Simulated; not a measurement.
# Dy2Ge2K2S8, PBE: a self-consistent calculation at fixed positions

Program: an electronic-structure code (development build), plane waves with its own PAW datasets. The cell is a known structure type with other elements put in, at an estimated volume. It was generated, and needn't be a real material.

## Input

Lengths are in Å, energies in eV and positions fractional. Keys for the starting density, mixing and convergence are left out.

```yaml
crystal:
  lattice:
    - [6.463711, 0.0, 0.0]
    - [0.0, 6.677894, 0.0]
    - [-2.6861, 0.0, 8.232725]
  atoms:
    - { symbol: Dy, position: [0.23042, 0.48217, 0.55148] }
    - { symbol: Dy, position: [0.76958, 0.98217, 0.44852] }
    - { symbol: Ge, position: [0.77893, 0.51702, 0.67611] }
    - { symbol: Ge, position: [0.22107, 0.01702, 0.32389] }
    - { symbol: K, position: [0.26569, 0.5009, 0.06317] }
    - { symbol: K, position: [0.73431, 0.0009, 0.93683] }
    - { symbol: S, position: [0.5771, 0.5186, 0.83662] }
    - { symbol: S, position: [0.4229, 0.0186, 0.16338] }
    - { symbol: S, position: [0.0282, 0.75584, 0.7201] }
    - { symbol: S, position: [0.9718, 0.25584, 0.2799] }
    - { symbol: S, position: [0.9861, 0.24658, 0.70269] }
    - { symbol: S, position: [0.0139, 0.74658, 0.29731] }
    - { symbol: S, position: [0.56673, 0.5804, 0.42636] }
    - { symbol: S, position: [0.43327, 0.0804, 0.57364] }
kpoints:
  mp_grid: { grid: [3, 3, 3], shift: [0.5, 0.5, 0.5] }
magnetization:
  spin_polarized: false
scf:
  occupations: { method: gaussian, width: 0.2707 }
  lower_state_search: "off"
hamiltonian:
  pseudopotentials: { kind: paw }
  xc: pbe
basis:
  ecutwfc: 420
```

## Result

- Free energy: -40102.0417 eV per cell, -2864.4316 eV per atom (its zero depends on the PAW datasets)
- Energy extrapolated to zero smearing: -40101.1255 eV per cell
- Valence electrons: 134
- k-points at the start of the run: 10
- Spin: not polarised

Electrons near each atom are the smooth valence density's integral over a sphere (radii in Å: Dy 1.40, Ge 1.40, K 1.40, S 1.32). The spheres may overlap, only waves up to 11 Å⁻¹ are summed, and the values aren't ionic charges.

| Atom | Electrons |
|---|---|
| Dy 1 | 17.80 |
| Dy 2 | 17.80 |
| Ge 3 | 13.49 |
| Ge 4 | 13.49 |
| K 5 | 7.81 |
| K 6 | 7.81 |
| S 7 | 5.38 |
| S 8 | 5.38 |
| S 9 | 5.38 |
| S 10 | 5.38 |
| S 11 | 5.38 |
| S 12 | 5.38 |
| S 13 | 5.39 |
| S 14 | 5.39 |

Long-wave Fourier components of the smooth valence density, as its integral over the cell times exp(-iG·r), in electrons:

| h k l | d, Å | Re | Im |
|---|---|---|---|
| 0 0 1 | 8.233 | -41.0 | 0.00 |
| 1 0 0 | 6.145 | 9.05 | 0.00 |
| 1 0 -1 | 5.875 | 9.31 | 0.00 |
| 0 1 1 | 5.186 | -0.27 | -30.0 |
| 0 1 -1 | 5.186 | 0.27 | 30.0 |
| 1 1 0 | 4.522 | -5.74 | 14.8 |
| 1 -1 0 | 4.522 | 5.74 | 14.8 |
| 1 1 -1 | 4.411 | 6.44 | -5.00 |
| 1 -1 -1 | 4.411 | -6.44 | -5.00 |
| 1 0 1 | 4.323 | -23.7 | 0.00 |
| 0 0 2 | 4.116 | 6.87 | 0.00 |
| 1 0 -2 | 4.050 | 0.44 | 0.00 |
| 1 1 1 | 3.629 | 3.62 | -7.93 |
| 1 -1 1 | 3.629 | -3.62 | -7.93 |

This state isn't known to be the ground state.
